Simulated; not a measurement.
# Lu8Si8Au7Pd, a composed functional +U: a self-consistent calculation at fixed positions

Program: an electronic-structure code (development build), plane waves with its own PAW datasets. The cell is a crystal's, with a point defect. It was generated, and needn't be a real material.

## Input

Lengths are in Å, energies in eV and positions fractional. Keys for the starting density, mixing and convergence are left out.

```yaml
crystal:
  lattice:
    - [4.285275, 7.260643, 0.062774]
    - [-4.418513, 7.337568, 0.206655]
    - [-0.120565, 0.130346, 7.045334]
  atoms:
    - { symbol: Lu, position: [0.994344, 0.995549, 0.991598], spin: 0.0 }
    - { symbol: Lu, position: [0.010194, 0.504072, 0.010024], spin: 0.0 }
    - { symbol: Lu, position: [0.510201, 0.007735, 0.005652], spin: 0.0 }
    - { symbol: Lu, position: [0.498705, 0.502484, 0.984342], spin: 0.0 }
    - { symbol: Lu, position: [0.001543, 0.990427, 0.498462], spin: 0.0 }
    - { symbol: Lu, position: [0.992257, 0.49562, 0.489027], spin: 0.0 }
    - { symbol: Lu, position: [0.512494, 0.002797, 0.502992], spin: 0.0 }
    - { symbol: Lu, position: [0.505797, 0.499894, 0.513198], spin: 0.0 }
    - { symbol: Si, position: [0.176914, 0.169261, 0.306071], spin: 0.0 }
    - { symbol: Si, position: [0.166701, 0.67071, 0.279252], spin: 0.0 }
    - { symbol: Si, position: [0.639847, 0.161164, 0.291774], spin: 0.0 }
    - { symbol: Si, position: [0.654678, 0.676573, 0.281131], spin: 0.0 }
    - { symbol: Si, position: [0.175273, 0.154579, 0.713829], spin: 0.0 }
    - { symbol: Si, position: [0.164428, 0.665146, 0.714545], spin: 0.0 }
    - { symbol: Si, position: [0.682284, 0.167539, 0.706241], spin: 0.0 }
    - { symbol: Si, position: [0.664945, 0.65066, 0.709318], spin: 0.0 }
    - { symbol: Au, position: [0.337155, 0.316832, 0.238124], spin: 0.0 }
    - { symbol: Au, position: [0.348315, 0.828696, 0.241067], spin: 0.0 }
    - { symbol: Au, position: [0.833336, 0.339353, 0.220574], spin: 0.0 }
    - { symbol: Au, position: [0.830629, 0.827933, 0.225017], spin: 0.0 }
    - { symbol: Pd, position: [0.320324, 0.349537, 0.7854], spin: 1.0 }
    - { symbol: Au, position: [0.342829, 0.835076, 0.765869], spin: 0.0 }
    - { symbol: Au, position: [0.834275, 0.332467, 0.777653], spin: 0.0 }
    - { symbol: Au, position: [0.848486, 0.823783, 0.789966], spin: 0.0 }
kpoints:
  mp_grid: { grid: [3, 3, 3], shift: [0.5, 0.0, 0.5] }
magnetization:
  spin_polarized: true
scf:
  occupations: { method: fermi_dirac }
hamiltonian:
  pseudopotentials: { kind: paw }
  xc: { exchange: r2scan, correlation: pbe }
  hubbard:
    projectors: all-electron-ortho-atomic
    sites: [{ species: Pd, l: d, u_eff: 1.04 }]
basis:
  ecutwfc: 500
```

## Result

- Free energy: -222178.2105 eV per cell, -9257.4254 eV per atom (its zero depends on the PAW datasets)
- Energy extrapolated to zero smearing: -222178.1366 eV per cell
- Valence electrons: 383
- k-points at the start of the run: 14
- Spin: collinear, with every site's spin moment under 0.01 μB

Electrons near each atom are the smooth valence density's integral over a sphere (radii in Å: Lu 1.40, Si 1.40, Au 1.40, Pd 1.40). The spheres may overlap, only waves up to 11 Å⁻¹ are summed, and the values aren't ionic charges.

| Atom | Electrons |
|---|---|
| Lu 1 | 22.87 |
| Lu 2 | 22.92 |
| Lu 3 | 22.88 |
| Lu 4 | 22.87 |
| Lu 5 | 22.92 |
| Lu 6 | 22.92 |
| Lu 7 | 23.04 |
| Lu 8 | 22.97 |
| Si 9 | 3.66 |
| Si 10 | 3.49 |
| Si 11 | 3.73 |
| Si 12 | 3.76 |
| Si 13 | 3.52 |
| Si 14 | 3.64 |
| Si 15 | 3.57 |
| Si 16 | 3.63 |
| Au 17 | 18.31 |
| Au 18 | 18.18 |
| Au 19 | 18.03 |
| Au 20 | 18.21 |
| Pd 21 | 17.53 |
| Au 22 | 18.17 |
| Au 23 | 18.21 |
| Au 24 | 18.17 |

Eigenvalues of the Hubbard occupation matrices (spin up; spin down):

- Pd 21 4d: 0.91 0.92 0.94 0.94 0.95; 0.91 0.92 0.94 0.94 0.95

Long-wave Fourier components of the smooth valence density, as the integral over the cell of the density times exp(-iG·r), in electrons:

| h k l | d, Å | Re | Im |
|---|---|---|---|
| 0 1 0 | 7.528 | -1.54 | 2.86 |
| 1 0 0 | 7.416 | -0.49 | 4.57 |
| 1 1 0 | 7.295 | -3.20 | 3.97 |
| 0 0 1 | 7.039 | 14.4 | 0.40 |
| 0 1 1 | 5.268 | -2.93 | -2.63 |
| 1 1 1 | 5.160 | -1.68 | 19.8 |
| 1 0 -1 | 5.130 | 1.95 | 2.44 |
| 1 0 1 | 5.081 | 4.13 | 0.67 |
| 0 1 -1 | 5.024 | -0.33 | 2.34 |
| 1 1 -1 | 4.975 | -1.36 | -5.10 |
| 1 -1 0 | 4.349 | -0.89 | 0.29 |
| 1 2 0 | 4.276 | -0.82 | 9.93 |
| 2 1 0 | 4.214 | -0.02 | 4.53 |
| 0 2 0 | 3.764 | 89.9 | 81.7 |

This state isn't known to be the ground state.
